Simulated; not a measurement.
# NiSnF6, PBE +U: a self-consistent calculation at fixed positions

Program: an electronic-structure code (development build), plane waves with its own PAW datasets. The cell is strained, with displaced atoms. It was generated, and needn't be a real material.

## Input

Lengths are in Å, energies in eV and positions fractional. Keys for the starting density, mixing and convergence are left out.

```yaml
crystal:
  lattice:
    - [2.656924, 4.571742, -0.003057]
    - [-2.556101, 4.513532, -0.009844]
    - [-2.583665, 1.478471, 4.5788]
  atoms:
    - { symbol: Ni, position: [0.505355, 0.00173, 0.488026] }
    - { symbol: Sn, position: [0.005308, 0.986581, 0.013176] }
    - { symbol: F, position: [0.414463, 0.562185, 0.248635] }
    - { symbol: F, position: [0.018443, 0.179743, 0.249337] }
    - { symbol: F, position: [0.817292, 0.761771, 0.255666] }
    - { symbol: F, position: [0.572329, 0.421975, 0.758175] }
    - { symbol: F, position: [0.990407, 0.829183, 0.747643] }
    - { symbol: F, position: [0.194897, 0.224068, 0.745056] }
kpoints:
  mp_grid: { grid: [4, 5, 4], shift: [0.5, 0.5, 0.5] }
magnetization:
  spin_polarized: true
scf:
  occupations: { method: fermi_dirac, width: 0.0787 }
hamiltonian:
  pseudopotentials: { kind: paw }
  xc: pbe
  hubbard:
    projectors: all-electron-ortho-atomic
    sites: [{ species: Ni, l: d, u_eff: 4.1 }]
    double_counting: amf
basis:
  ecutwfc: 420
```

## Result

- Free energy: -16714.3672 eV per cell, -2089.2959 eV per atom (its zero depends on the PAW datasets)
- Energy extrapolated to zero smearing: -16714.3672 eV per cell
- Valence electrons: 74
- k-points at the start of the run: 40
- Spin: collinear
- Total spin moment of the cell: about 2.0 μB

Electrons near each atom are the smooth valence density's integral over a sphere (radii in Å: Ni 1.38, Sn 1.40, F 0.96). The spheres may overlap, only waves up to 11 Å⁻¹ are summed, and the values aren't ionic charges. The spin moments are the program's own, from other spheres that don't overlap.

| Atom | Electrons | Spin moment, μB |
|---|---|---|
| Ni 1 | 16.36 | 1.83 |
| Sn 2 | 12.87 | 0.00 |
| F 3 | 6.72 | 0.02 |
| F 4 | 6.69 | 0.02 |
| F 5 | 6.71 | 0.02 |
| F 6 | 6.68 | 0.02 |
| F 7 | 6.69 | 0.02 |
| F 8 | 6.67 | 0.02 |

Eigenvalues of the Hubbard occupation matrices (spin up; spin down):

- Ni 1 3d: 1.00 1.00 1.00 1.00 1.00; 0.06 0.07 1.00 1.00 1.00

Long-wave Fourier components of the smooth valence density, as the integral over the cell of the density times exp(-iG·r), in electrons:

| h k l | d, Å | Re | Im |
|---|---|---|---|
| 0 0 1 | 4.584 | -4.99 | -1.95 |
| 1 0 0 | 4.333 | 1.24 | -0.82 |
| 1 1 0 | 4.316 | 1.21 | 1.99 |
| 0 1 1 | 4.253 | 1.24 | -0.07 |
| 1 0 -1 | 3.802 | 18.8 | -0.40 |
| 1 1 1 | 3.785 | 19.7 | 0.78 |
| 0 1 0 | 3.759 | 19.7 | -0.03 |
| 1 0 1 | 2.748 | 23.4 | -0.80 |
| 1 1 -1 | 2.745 | 24.7 | -1.23 |
| 0 1 2 | 2.722 | 23.0 | 1.19 |
| 2 1 0 | 2.644 | 6.19 | -1.98 |
| 1 -1 -1 | 2.606 | 5.33 | -1.66 |
| 1 2 1 | 2.593 | 7.55 | 1.22 |
| 1 0 -2 | 2.355 | -8.96 | 4.26 |

This state isn't known to be the ground state.
